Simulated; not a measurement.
# HgC4F6, PBE: a self-consistent calculation at fixed positions

Program: an electronic-structure code (development build), plane waves with its own PAW datasets. The cell matches entry 4322527 of the Crystallography Open Database, at 1.026 times its volume per atom.

## Input

Lengths are in Å, energies in eV and positions fractional. Keys for the starting density, mixing and convergence are left out.

```yaml
crystal:
  lattice:
    - [4.997875, 0.0, 0.0]
    - [-1.705762, 5.524074, 0.0]
    - [-2.133294, -2.356383, 5.610125]
  atoms:
    - { symbol: Hg, position: [0.0, 0.0, 0.0] }
    - { symbol: C, position: [0.211, 0.131, 0.8091] }
    - { symbol: C, position: [0.789, 0.869, 0.1909] }
    - { symbol: F, position: [0.3881, 0.0127, 0.7443] }
    - { symbol: F, position: [0.6119, 0.9873, 0.2557] }
    - { symbol: C, position: [0.192, 0.324, 0.7372] }
    - { symbol: C, position: [0.808, 0.676, 0.2628] }
    - { symbol: F, position: [0.3306, 0.4104, 0.617] }
    - { symbol: F, position: [0.6694, 0.5896, 0.383] }
    - { symbol: F, position: [0.028, 0.4587, 0.7829] }
    - { symbol: F, position: [0.972, 0.5413, 0.2171] }
kpoints:
  mp_grid: { grid: [4, 4, 3], shift: [0.0, 0.5, 0.0] }
magnetization:
  spin_polarized: false
scf:
  occupations: { method: fermi_dirac }
  lower_state_search: "off"
hamiltonian:
  pseudopotentials: { kind: paw }
  xc: pbe
basis:
  ecutwfc: 420
```

## Result

- Free energy: -19659.5295 eV per cell, -1787.2300 eV per atom (its zero depends on the PAW datasets)
- Energy extrapolated to zero smearing: -19659.5295 eV per cell
- Valence electrons: 78
- k-points at the start of the run: 24
- Spin: not polarised

Electrons near each atom are the smooth valence density's integral over a sphere (radii in Å: Hg 1.40, C 1.06, F 0.96). The spheres may overlap, only waves up to 11 Å⁻¹ are summed, and the values aren't ionic charges.

| Atom | Electrons |
|---|---|
| Hg 1 | 18.87 |
| C 2 | 4.79 |
| C 3 | 4.79 |
| F 4 | 6.81 |
| F 5 | 6.81 |
| C 6 | 5.57 |
| C 7 | 5.57 |
| F 8 | 6.89 |
| F 9 | 6.89 |
| F 10 | 6.84 |
| F 11 | 6.84 |

Long-wave Fourier components of the smooth valence density, as its integral over the cell times exp(-iG·r), in electrons:

| h k l | d, Å | Re | Im |
|---|---|---|---|
| 0 0 1 | 5.610 | 11.7 | 0.00 |
| 0 1 0 | 5.093 | 7.97 | 0.00 |
| 0 1 -1 | 4.810 | 4.55 | 0.00 |
| 1 0 -1 | 4.487 | -4.77 | 0.00 |
| 1 0 0 | 4.293 | 15.8 | 0.00 |
| 1 -1 0 | 4.267 | 15.6 | 0.00 |
| 1 -1 -1 | 3.594 | 7.99 | 0.00 |
| 1 -1 1 | 3.228 | 4.12 | 0.00 |
| 0 1 1 | 3.204 | 33.8 | 0.00 |
| 1 1 -1 | 3.178 | 7.51 | 0.00 |
| 1 0 -2 | 3.034 | 14.7 | 0.00 |
| 0 1 -2 | 2.996 | 12.8 | 0.00 |
| 1 0 1 | 2.858 | 40.6 | 0.00 |
| 0 0 2 | 2.805 | -13.8 | 0.00 |

This state isn't known to be the ground state.
